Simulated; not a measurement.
# Cs2F6CuK, PBE: a self-consistent calculation at fixed positions

Program: an electronic-structure code (development build), plane waves with its own PAW datasets. The cell is a known structure type with other elements put in, then strained and with its atoms displaced. It was generated, and needn't be a real material.

## Input

Lengths are in Å, energies in eV and positions fractional. Keys for the starting density, mixing and convergence are left out.

```yaml
crystal:
  lattice:
    - [0.022266, 4.600056, 4.601342]
    - [4.613319, 0.007657, 4.615951]
    - [4.633522, 4.634868, -0.012546]
  atoms:
    - { symbol: Cs, position: [0.284872, 0.227594, 0.239645] }
    - { symbol: Cs, position: [0.749377, 0.78191, 0.749261] }
    - { symbol: F, position: [0.800299, 0.229986, 0.144075] }
    - { symbol: F, position: [0.222448, 0.820276, 0.173031] }
    - { symbol: F, position: [0.20154, 0.770231, 0.796853] }
    - { symbol: F, position: [0.75427, 0.259194, 0.772128] }
    - { symbol: F, position: [0.256658, 0.25605, 0.739071] }
    - { symbol: F, position: [0.768353, 0.803311, 0.195775] }
    - { symbol: Cu, position: [0.008897, 0.947747, 0.016152] }
    - { symbol: K, position: [0.496601, 0.533272, 0.510682] }
kpoints:
  mp_grid: { grid: [4, 4, 4], shift: [0.0, 0.0, 0.0] }
magnetization:
  spin_polarized: false
scf:
  occupations: { method: fermi_dirac }
  lower_state_search: "off"
hamiltonian:
  pseudopotentials: { kind: paw }
  xc: pbe
basis:
  ecutwfc: 420
```

## Result

- Free energy: -24359.1713 eV per cell, -2435.9171 eV per atom (its zero depends on the PAW datasets)
- Energy extrapolated to zero smearing: -24359.0435 eV per cell
- Valence electrons: 88
- k-points at the start of the run: 36
- Spin: not polarised

Electrons near each atom are the smooth valence density's integral over a sphere (radii in Å: Cs 1.40, F 0.96, Cu 1.40, K 1.40). The spheres may overlap, only waves up to 11 Å⁻¹ are summed, and the values aren't ionic charges.

| Atom | Electrons |
|---|---|
| Cs 1 | 6.69 |
| Cs 2 | 6.70 |
| F 3 | 6.62 |
| F 4 | 6.71 |
| F 5 | 6.69 |
| F 6 | 6.62 |
| F 7 | 6.62 |
| F 8 | 6.72 |
| Cu 9 | 19.53 |
| K 10 | 7.93 |

Long-wave Fourier components of the smooth valence density, as its integral over the cell times exp(-iG·r), in electrons:

| h k l | d, Å | Re | Im |
|---|---|---|---|
| 0 0 1 | 5.353 | 21.8 | 1.12 |
| 1 1 1 | 5.334 | 16.0 | 5.38 |
| 0 1 0 | 5.322 | 17.1 | 5.67 |
| 1 0 0 | 5.300 | 14.2 | -0.92 |
| 1 1 0 | 4.615 | 24.6 | 5.64 |
| 1 0 1 | 4.613 | 25.9 | -1.08 |
| 0 1 1 | 4.612 | 27.1 | -0.92 |
| 1 1 2 | 3.277 | 20.9 | -4.11 |
| 0 1 -1 | 3.272 | 16.9 | 11.3 |
| 1 2 1 | 3.263 | 14.4 | 1.75 |
| 1 0 -1 | 3.261 | 19.4 | 3.76 |
| 2 1 1 | 3.253 | 15.8 | 1.79 |
| 1 -1 0 | 3.247 | 16.2 | -7.00 |
| 1 0 2 | 2.793 | 10.8 | -2.85 |

This state isn't known to be the ground state.
